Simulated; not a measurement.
# Si2Ge, r2SCAN with spin-orbit coupling: a self-consistent calculation at fixed positions

Program: an electronic-structure code (development build), plane waves with its own PAW datasets. The cell is a known structure type with other elements put in, then strained and with its atoms displaced. It was generated, and needn't be a real material.

## Input

Lengths are in Å, energies in eV and positions fractional. Keys for the starting density, mixing and convergence are left out.

```yaml
crystal:
  lattice:
    - [1.870446, 3.181686, -0.092088]
    - [-1.766206, 3.121503, -0.092711]
    - [0.000671, -0.11483, 3.736493]
  atoms:
    - { symbol: Si, position: [0.327782, 0.326824, 0.492599] }
    - { symbol: Si, position: [0.647762, 0.670231, 0.470508] }
    - { symbol: Ge, position: [0.98726, 0.982924, 0.972332] }
kpoints:
  mp_grid: { grid: [6, 6, 5], shift: [0.0, 0.0, 0.5] }
magnetization:
  noncollinear: true
  spin_orbit: true
scf:
  occupations: { method: gaussian, width: 0.0107 }
hamiltonian:
  pseudopotentials: { kind: paw_fr }
  xc: r2scan
basis:
  ecutwfc: 500
```

## Result

- Free energy: -5574.5193 eV per cell, -1858.1731 eV per atom (its zero depends on the PAW datasets)
- Energy extrapolated to zero smearing: -5574.5192 eV per cell
- Valence electrons: 22
- k-points at the start of the run: 92
- Spin: spinor wavefunctions, with every site's spin moment under 0.01 μB

Electrons near each atom are the smooth valence density's integral over a sphere (radii in Å: Si 1.40, Ge 1.40). The spheres may overlap, only waves up to 11 Å⁻¹ are summed, and the values aren't ionic charges.

| Atom | Electrons |
|---|---|
| Si 1 | 4.23 |
| Si 2 | 4.22 |
| Ge 3 | 12.99 |

Long-wave Fourier components of the smooth valence density, as its integral over the cell times exp(-iG·r), in electrons:

| h k l | d, Å | Re | Im |
|---|---|---|---|
| 0 0 1 | 3.732 | 7.04 | 1.45 |
| 1 0 0 | 3.194 | 8.54 | 0.69 |
| 1 1 0 | 3.146 | 8.51 | 1.74 |
| 0 1 0 | 3.103 | 8.65 | 1.05 |
| 1 1 -1 | 2.480 | 9.20 | 0.09 |
| 1 0 -1 | 2.462 | 9.04 | -0.82 |
| 0 1 -1 | 2.424 | 8.81 | -0.60 |
| 1 0 1 | 2.393 | 8.66 | 2.21 |
| 0 1 1 | 2.350 | 8.34 | 2.33 |
| 1 1 1 | 2.337 | 8.03 | 2.98 |
| 0 0 2 | 1.866 | 6.49 | 2.35 |
| 2 1 0 | 1.843 | 6.24 | 1.74 |
| 1 -1 0 | 1.818 | 6.31 | -0.20 |
| 1 2 0 | 1.791 | 5.89 | 1.87 |

This state isn't known to be the ground state.
